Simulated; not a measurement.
# HfGe6Zn5, a composed functional: a self-consistent calculation at fixed positions

Program: an electronic-structure code (development build), plane waves with its own PAW datasets. The cell is a crystal's, with a point defect. It was generated, and needn't be a real material.

## Input

Lengths are in Å, energies in eV and positions fractional. Keys for the starting density, mixing and convergence are left out.

```yaml
crystal:
  lattice:
    - [2.652334, 4.552294, 0.030596]
    - [-2.557585, 4.49759, 0.036443]
    - [-0.009368, 0.062024, 8.339717]
  atoms:
    - { symbol: Hf, position: [0.998664, 0.013702, 0.001765] }
    - { symbol: Ge, position: [0.331511, 0.34293, 0.503056] }
    - { symbol: Ge, position: [0.673541, 0.655422, 0.503703] }
    - { symbol: Ge, position: [0.330864, 0.331117, 0.006221] }
    - { symbol: Ge, position: [0.654323, 0.673377, 0.002498] }
    - { symbol: Ge, position: [0.002576, 0.994226, 0.347895] }
    - { symbol: Ge, position: [0.006573, 0.992203, 0.655537] }
    - { symbol: Zn, position: [0.502982, 0.499554, 0.245559] }
    - { symbol: Zn, position: [0.498626, 0.994312, 0.256701] }
    - { symbol: Zn, position: [0.00131, 0.495175, 0.248733] }
    - { symbol: Zn, position: [0.999876, 0.502655, 0.754407] }
    - { symbol: Zn, position: [0.504057, 0.501557, 0.748626] }
kpoints:
  mp_grid: { grid: [4, 4, 2], shift: [0.0, 0.5, 0.0] }
magnetization:
  spin_polarized: false
scf:
  occupations: { method: fermi_dirac }
  lower_state_search: "off"
hamiltonian:
  pseudopotentials: { kind: paw }
  xc: { exchange: { b88: 0.63, slater: 0.37 }, correlation: lyp }
basis:
  ecutwfc: 420
```

## Result

- Free energy: -57589.3376 eV per cell, -4799.1115 eV per atom (its zero depends on the PAW datasets)
- Energy extrapolated to zero smearing: -57589.2536 eV per cell
- Valence electrons: 170
- k-points at the start of the run: 16
- Spin: not polarised

Electrons near each atom are the smooth valence density's integral over a sphere (radii in Å: Hf 1.40, Ge 1.40, Zn 1.40). The spheres may overlap, only waves up to 11 Å⁻¹ are summed, and the values aren't ionic charges.

| Atom | Electrons |
|---|---|
| Hf 1 | 23.84 |
| Ge 2 | 12.98 |
| Ge 3 | 13.00 |
| Ge 4 | 13.14 |
| Ge 5 | 13.15 |
| Ge 6 | 12.99 |
| Ge 7 | 12.93 |
| Zn 8 | 11.69 |
| Zn 9 | 11.67 |
| Zn 10 | 11.68 |
| Zn 11 | 11.53 |
| Zn 12 | 11.53 |

Long-wave Fourier components of the smooth valence density, as its integral over the cell times exp(-iG·r), in electrons:

| h k l | d, Å | Re | Im |
|---|---|---|---|
| 0 0 1 | 8.339 | 9.59 | -11.6 |
| 1 0 0 | 4.556 | 11.2 | -0.61 |
| 1 1 0 | 4.524 | 12.0 | -2.62 |
| 0 1 0 | 4.474 | -9.61 | -0.46 |
| 0 0 2 | 4.170 | 8.89 | -1.98 |
| 1 0 1 | 4.007 | 6.81 | 9.41 |
| 1 1 1 | 4.001 | 6.88 | 7.37 |
| 1 0 -1 | 3.989 | 7.36 | -9.74 |
| 0 1 1 | 3.958 | 7.72 | -11.7 |
| 1 1 -1 | 3.952 | 7.35 | -11.8 |
| 0 1 -1 | 3.927 | 8.94 | 7.51 |
| 1 1 2 | 3.089 | 0.39 | -1.85 |
| 1 0 2 | 3.084 | -1.04 | 0.73 |
| 1 0 -2 | 3.068 | 0.03 | -1.15 |

This state isn't known to be the ground state.
